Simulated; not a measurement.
# Hg6S4Cl4Br4Rb2I2Pd, a composed functional: a self-consistent calculation at fixed positions

Program: an electronic-structure code (development build), plane waves with its own PAW datasets. The cell is a stack of two films. It was generated, and needn't be a real material.

## Input

Lengths are in Å, energies in eV and positions fractional. Keys for the starting density, mixing and convergence are left out.

```yaml
crystal:
  lattice:
    - [7.657712, 0.038732, -0.105588]
    - [-2.636438, 7.109821, 0.209058]
    - [-0.180691, 0.314519, 13.100737]
  atoms:
    - { symbol: Hg, position: [0.883715, 0.239358, 0.060535] }
    - { symbol: Hg, position: [0.992341, 0.886467, 0.330258] }
    - { symbol: Hg, position: [0.502264, 0.436365, 0.078131] }
    - { symbol: Hg, position: [0.068209, 0.93741, 0.034331] }
    - { symbol: Hg, position: [0.449542, 0.022722, 0.219655] }
    - { symbol: Hg, position: [0.12829, 0.323732, 0.418711] }
    - { symbol: S, position: [0.683693, 0.313763, 0.227017] }
    - { symbol: S, position: [0.13603, 0.742912, 0.193852] }
    - { symbol: S, position: [0.440917, 0.567245, 0.432713] }
    - { symbol: S, position: [0.890174, 0.067905, 0.462921] }
    - { symbol: Cl, position: [0.939976, 0.571486, 0.459812] }
    - { symbol: Cl, position: [0.157347, 0.270637, 0.192043] }
    - { symbol: Cl, position: [0.640068, 0.766956, 0.194629] }
    - { symbol: Cl, position: [0.390748, 0.052471, 0.454395] }
    - { symbol: Br, position: [0.573804, 0.265079, 0.841812] }
    - { symbol: Br, position: [0.160808, 0.875363, 0.845757] }
    - { symbol: Br, position: [0.366145, 0.65352, 0.671398] }
    - { symbol: Br, position: [0.782157, 0.089561, 0.676249] }
    - { symbol: Rb, position: [0.111577, 0.358782, 0.872549] }
    - { symbol: Rb, position: [0.863234, 0.620727, 0.631592] }
    - { symbol: I, position: [0.677544, 0.799313, 0.895745] }
    - { symbol: I, position: [0.323544, 0.188035, 0.602735] }
    - { symbol: Pd, position: [0.515833, 0.98324, 0.734798] }
kpoints:
  mp_grid: { grid: [3, 3, 2], shift: [0.5, 0.0, 0.5] }
magnetization:
  spin_polarized: false
scf:
  occupations: { method: methfessel_paxton, width: 0.0201 }
  lower_state_search: "off"
hamiltonian:
  pseudopotentials: { kind: paw }
  xc: { exchange: { slater: 0.34, pbe: 0.66 }, correlation: pbesol }
basis:
  ecutwfc: 420
```

## Result

- Free energy: -129257.6693 eV per cell, -5619.8987 eV per atom (its zero depends on the PAW datasets)
- Energy extrapolated to zero smearing: -129257.6694 eV per cell
- Valence electrons: 270
- k-points at the start of the run: 9
- Spin: not polarised

Electrons near each atom are the smooth valence density's integral over a sphere (radii in Å: Hg 1.40, S 1.32, Cl 1.28, Br 1.40, Rb 1.40, I 1.40, Pd 1.40). The spheres may overlap, only waves up to 11 Å⁻¹ are summed, and the values aren't ionic charges.

| Atom | Electrons |
|---|---|
| Hg 1 | 18.49 |
| Hg 2 | 18.44 |
| Hg 3 | 18.37 |
| Hg 4 | 18.44 |
| Hg 5 | 18.55 |
| Hg 6 | 18.71 |
| S 7 | 5.12 |
| S 8 | 5.06 |
| S 9 | 4.93 |
| S 10 | 5.28 |
| Cl 11 | 6.27 |
| Cl 12 | 6.12 |
| Cl 13 | 6.09 |
| Cl 14 | 6.11 |
| Br 15 | 6.00 |
| Br 16 | 6.00 |
| Br 17 | 5.99 |
| Br 18 | 6.47 |
| Rb 19 | 7.46 |
| Rb 20 | 7.57 |
| I 21 | 14.97 |
| I 22 | 14.97 |
| Pd 23 | 17.52 |

Long-wave Fourier components of the smooth valence density, as its integral over the cell times exp(-iG·r), in electrons:

| h k l | d, Å | Re | Im |
|---|---|---|---|
| 0 0 1 | 13.085 | 14.7 | -24.5 |
| 1 0 0 | 7.193 | 2.06 | -11.0 |
| 0 1 0 | 7.117 | 44.5 | -22.3 |
| 0 0 2 | 6.543 | 2.89 | -12.9 |
| 0 1 1 | 6.383 | -4.39 | 6.10 |
| 1 0 -1 | 6.328 | 2.29 | 50.3 |
| 1 0 1 | 6.279 | -17.2 | -0.07 |
| 1 -1 0 | 6.238 | 19.7 | -5.73 |
| 0 1 -1 | 6.129 | 14.6 | 4.34 |
| 1 -1 -1 | 5.745 | 17.4 | 17.0 |
| 1 -1 1 | 5.524 | -6.04 | -13.5 |
| 0 1 2 | 4.937 | -53.3 | -20.0 |
| 1 0 -2 | 4.862 | 38.9 | -32.6 |
| 1 0 2 | 4.818 | 39.4 | 26.7 |

This state isn't known to be the ground state.
